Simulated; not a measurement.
# Rb2InTaO6, r2SCAN: a self-consistent calculation at fixed positions

Program: an electronic-structure code (development build), plane waves with its own PAW datasets. The cell is a known structure type with other elements put in, at an estimated volume. It was generated, and needn't be a real material.

## Input

Lengths are in Å, energies in eV and positions fractional. Keys for the starting density, mixing and convergence are left out.

```yaml
crystal:
  lattice:
    - [-3.037736, 3.030799, 4.279944]
    - [3.024282, -3.030799, 4.279944]
    - [3.037736, 3.030799, -4.279944]
  atoms:
    - { symbol: Rb, position: [0.249, 0.751, 0.502] }
    - { symbol: Rb, position: [0.751, 0.249, 0.498] }
    - { symbol: In, position: [0.0, 0.0, 0.0] }
    - { symbol: Ta, position: [0.5, 0.5, 0.0] }
    - { symbol: O, position: [0.251, 0.288, 0.037] }
    - { symbol: O, position: [0.749, 0.712, 0.963] }
    - { symbol: O, position: [0.2023, 0.2323, 0.502] }
    - { symbol: O, position: [0.2697, 0.7677, 0.97] }
    - { symbol: O, position: [0.7977, 0.7677, 0.498] }
    - { symbol: O, position: [0.7303, 0.2323, 0.03] }
kpoints:
  mp_grid: { grid: [4, 4, 4], shift: [0.0, 0.0, 0.0] }
magnetization:
  spin_polarized: false
scf:
  occupations: { method: fermi_dirac }
  lower_state_search: "off"
hamiltonian:
  pseudopotentials: { kind: paw }
  xc: r2scan
basis:
  ecutwfc: 500
```

## Result

- Free energy: -25525.2291 eV per cell, -2552.5229 eV per atom (its zero depends on the PAW datasets)
- Energy extrapolated to zero smearing: -25525.0575 eV per cell
- Valence electrons: 80
- k-points at the start of the run: 24
- Spin: not polarised

Electrons near each atom are the smooth valence density's integral over a sphere (radii in Å: Rb 1.40, In 1.40, Ta 1.40, O 0.95). The spheres may overlap, only waves up to 11 Å⁻¹ are summed, and the values aren't ionic charges.

| Atom | Electrons |
|---|---|
| Rb 1 | 7.52 |
| Rb 2 | 7.52 |
| In 3 | 11.52 |
| Ta 4 | 10.88 |
| O 5 | 5.59 |
| O 6 | 5.59 |
| O 7 | 5.58 |
| O 8 | 5.58 |
| O 9 | 5.58 |
| O 10 | 5.58 |

Long-wave Fourier components of the smooth valence density, as its integral over the cell times exp(-iG·r), in electrons:

| h k l | d, Å | Re | Im |
|---|---|---|---|
| 1 0 -1 | 4.951 | -3.89 | 0.00 |
| 0 1 -1 | 4.947 | 2.58 | 0.00 |
| 1 0 0 | 4.947 | 2.58 | 0.00 |
| 0 1 0 | 4.943 | 0.59 | 0.00 |
| 0 0 1 | 4.286 | 16.3 | 0.00 |
| 1 -1 0 | 4.286 | 16.3 | 0.00 |
| 1 1 -1 | 4.280 | 14.9 | 0.00 |
| 1 -1 -1 | 3.031 | 12.8 | 0.00 |
| 1 -1 1 | 3.031 | 13.6 | 0.00 |
| 1 1 -2 | 3.030 | 12.8 | 0.00 |
| 2 0 -1 | 3.030 | 12.8 | 0.00 |
| 0 2 -1 | 3.027 | 14.1 | 0.00 |
| 1 1 0 | 3.027 | 14.1 | 0.00 |
| 2 -1 -1 | 2.586 | 3.75 | 0.00 |

This state isn't known to be the ground state.
